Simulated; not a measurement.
# Pb4Sr2Al4, PBE: a self-consistent calculation at fixed positions

Program: an electronic-structure code (development build), plane waves with its own PAW datasets. The cell is strained, with displaced atoms. It was generated, and needn't be a real material.

## Input

Lengths are in Å, energies in eV and positions fractional. Keys for the starting density, mixing and convergence are left out.

```yaml
crystal:
  lattice:
    - [-2.201863, 2.192761, 5.603772]
    - [4.440762, 0.016682, 0.008112]
    - [0.033365, 8.95192, -0.058793]
  atoms:
    - { symbol: Pb, position: [0.762974, 0.395242, 0.27251] }
    - { symbol: Pb, position: [0.679958, 0.361208, 0.830365] }
    - { symbol: Pb, position: [0.230098, 0.63663, 0.205285] }
    - { symbol: Pb, position: [0.182431, 0.524661, 0.748385] }
    - { symbol: Sr, position: [0.98981, 0.941226, 0.022417] }
    - { symbol: Sr, position: [0.967874, 0.989872, 0.525043] }
    - { symbol: Al, position: [0.531897, 0.296931, 0.620731] }
    - { symbol: Al, position: [0.462441, 0.196139, 0.121893] }
    - { symbol: Al, position: [0.470266, 0.748135, 0.882502] }
    - { symbol: Al, position: [0.474942, 0.73178, 0.386942] }
kpoints:
  mp_grid: { grid: [3, 4, 2], shift: [0.0, 0.0, 0.5] }
magnetization:
  spin_polarized: false
scf:
  occupations: { method: fermi_dirac }
  lower_state_search: "off"
hamiltonian:
  pseudopotentials: { kind: paw }
  xc: pbe
basis:
  ecutwfc: 420
```

## Result

- Free energy: -56858.2986 eV per cell, -5685.8299 eV per atom (its zero depends on the PAW datasets)
- Energy extrapolated to zero smearing: -56858.2271 eV per cell
- Valence electrons: 88
- k-points at the start of the run: 12
- Spin: not polarised

Electrons near each atom are the smooth valence density's integral over a sphere (radii in Å: Pb 1.40, Sr 1.40, Al 1.40). The spheres may overlap, only waves up to 11 Å⁻¹ are summed, and the values aren't ionic charges.

| Atom | Electrons |
|---|---|
| Pb 1 | 12.42 |
| Pb 2 | 12.63 |
| Pb 3 | 12.55 |
| Pb 4 | 12.36 |
| Sr 5 | 8.21 |
| Sr 6 | 8.09 |
| Al 7 | 2.26 |
| Al 8 | 2.49 |
| Al 9 | 2.48 |
| Al 10 | 2.09 |

Long-wave Fourier components of the smooth valence density, as its integral over the cell times exp(-iG·r), in electrons:

| h k l | d, Å | Re | Im |
|---|---|---|---|
| 0 0 1 | 8.354 | 7.74 | -0.78 |
| 1 0 1 | 5.710 | -0.83 | -3.11 |
| 1 0 0 | 5.622 | 9.78 | 1.25 |
| 0 0 2 | 4.177 | -20.4 | 1.84 |
| 1 0 2 | 4.140 | -6.88 | -3.10 |
| 0 1 0 | 4.136 | -18.1 | -1.74 |
| 1 -1 0 | 4.125 | -12.3 | -3.55 |
| 1 0 -1 | 4.040 | -2.65 | 0.54 |
| 0 1 1 | 3.927 | 3.03 | -0.55 |
| 1 -1 1 | 3.900 | -6.32 | 0.93 |
| 1 -1 -1 | 3.526 | -0.81 | -9.09 |
| 0 1 -1 | 3.519 | -8.81 | 2.38 |
| 0 1 2 | 3.164 | 37.8 | -2.37 |
| 1 -1 2 | 3.140 | 33.1 | -5.19 |

This state isn't known to be the ground state.
